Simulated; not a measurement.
# Sn4Ir2, a composed functional: a self-consistent calculation at fixed positions

Program: an electronic-structure code (development build), plane waves with its own PAW datasets. The cell is a known structure type with other elements put in, at an estimated volume. It was generated, and needn't be a real material.

## Input

Lengths are in Å, energies in eV and positions fractional. Keys for the starting density, mixing and convergence are left out.

```yaml
crystal:
  lattice:
    - [-3.21781763, 3.21781763, 2.86727715]
    - [3.21781763, -3.21781763, 2.86727715]
    - [3.21781763, 3.21781763, -2.86727715]
  atoms:
    - { symbol: Sn, position: [0.665, 0.165, 0.83] }
    - { symbol: Sn, position: [0.165, 0.335, 0.5] }
    - { symbol: Sn, position: [0.335, 0.835, 0.17] }
    - { symbol: Sn, position: [0.835, 0.665, 0.5] }
    - { symbol: Ir, position: [0.25, 0.25, 0.0], spin: 1.0 }
    - { symbol: Ir, position: [0.75, 0.75, 0.0], spin: 1.0 }
kpoints:
  mp_grid: { grid: [3, 3, 2], shift: [0, 0, 0] }
magnetization:
  spin_polarized: true
scf:
  occupations: { method: fermi_dirac }
hamiltonian:
  pseudopotentials: { kind: paw }
  xc:
    exchange: pbe
    correlation: pbe
    exx: { coeff: 0.409, omega: 0.156 }
basis:
  ecutwfc: 420
```

## Result

The hybrid ran on the mesh above. Its free energy and density were then corrected to a 4×4×4 mesh, by adding the change that a PBE run showed between the two meshes.

- Free energy: -48002.4674 eV per cell, -8000.4112 eV per atom (its zero depends on the PAW datasets)
- Valence electrons: 90
- Spin: collinear, with every site's spin moment under 0.01 μB

Electrons near each atom are the smooth valence density's integral over a sphere (radii in Å: Sn 1.40, Ir 1.40). The spheres may overlap, only waves up to 11 Å⁻¹ are summed, and the values aren't ionic charges.

| Atom | Electrons |
|---|---|
| Sn 1 | 12.26 |
| Sn 2 | 12.27 |
| Sn 3 | 12.26 |
| Sn 4 | 12.27 |
| Ir 5 | 16.16 |
| Ir 6 | 16.16 |

Long-wave Fourier components of the smooth valence density, as the integral over the cell of the density times exp(-iG·r), in electrons:

| h k l | d, Å | Re | Im |
|---|---|---|---|
| 0 0 1 | 4.551 | 15.7 | 0.00 |
| 1 -1 0 | 4.551 | 15.7 | 0.00 |
| 1 -1 -1 | 3.218 | 4.90 | 0.00 |
| 1 -1 1 | 3.218 | 4.90 | 0.00 |
| 1 1 -1 | 2.867 | 12.0 | 0.00 |
| 0 1 1 | 2.572 | 21.2 | 0.00 |
| 0 1 -2 | 2.572 | -21.2 | 0.00 |
| 1 0 -2 | 2.572 | 21.2 | 0.00 |
| 1 -2 0 | 2.572 | -21.2 | 0.00 |
| 1 -2 1 | 2.572 | 21.2 | 0.00 |
| 2 -1 0 | 2.572 | 21.2 | 0.00 |
| 2 -1 -1 | 2.572 | -21.2 | 0.00 |
| 1 0 1 | 2.572 | -21.2 | 0.00 |
| 1 1 -2 | 2.426 | -22.5 | 0.00 |

This state isn't known to be the ground state.
